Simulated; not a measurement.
# HoTl, PBE: a self-consistent calculation at fixed positions

Program: an electronic-structure code (development build), plane waves with its own PAW datasets. The cell is a known structure type with other elements put in, at an estimated volume. It was generated, and needn't be a real material.

## Input

Lengths are in Å, energies in eV and positions fractional. Keys for the starting density, mixing and convergence are left out.

```yaml
crystal:
  lattice:
    - [3.959651, 0.0, 0.0]
    - [0.0, 3.959651, 0.0]
    - [0.0, 0.0, 3.959651]
  atoms:
    - { symbol: Ho, position: [0.5, 0.5, 0.5] }
    - { symbol: Tl, position: [0.0, 0.0, 0.0] }
kpoints:
  mp_grid: { grid: [5, 5, 5], shift: [0.5, 0.5, 0.5] }
magnetization:
  spin_polarized: false
scf:
  occupations: { method: fermi_dirac }
  lower_state_search: "off"
hamiltonian:
  pseudopotentials: { kind: paw }
  xc: pbe
basis:
  ecutwfc: 420
```

## Result

- Free energy: -22762.1144 eV per cell, -11381.0572 eV per atom (its zero depends on the PAW datasets)
- Energy extrapolated to zero smearing: -22761.7597 eV per cell
- Valence electrons: 34
- k-points at the start of the run: 10
- Spin: not polarised

Electrons near each atom are the smooth valence density's integral over a sphere (radii in Å: Ho 1.40, Tl 1.40). The spheres may overlap, only waves up to 11 Å⁻¹ are summed, and the values aren't ionic charges.

| Atom | Electrons |
|---|---|
| Ho 1 | 18.85 |
| Tl 2 | 11.33 |

Long-wave Fourier components of the smooth valence density, as its integral over the cell times exp(-iG·r), in electrons:

| h k l | d, Å | Re | Im |
|---|---|---|---|
| 0 0 1 | 3.960 | -6.97 | 0.00 |
| 0 1 0 | 3.960 | -6.97 | 0.00 |
| 1 0 0 | 3.960 | -6.97 | 0.00 |
| 0 1 1 | 2.800 | 19.3 | 0.00 |
| 0 1 -1 | 2.800 | 19.3 | 0.00 |
| 1 0 1 | 2.800 | 19.3 | 0.00 |
| 1 0 -1 | 2.800 | 19.3 | 0.00 |
| 1 1 0 | 2.800 | 19.3 | 0.00 |
| 1 -1 0 | 2.800 | 19.3 | 0.00 |
| 1 1 1 | 2.286 | -6.30 | 0.00 |
| 1 1 -1 | 2.286 | -6.30 | 0.00 |
| 1 -1 1 | 2.286 | -6.30 | 0.00 |
| 1 -1 -1 | 2.286 | -6.30 | 0.00 |
| 0 0 2 | 1.980 | 13.1 | 0.00 |

This state isn't known to be the ground state.
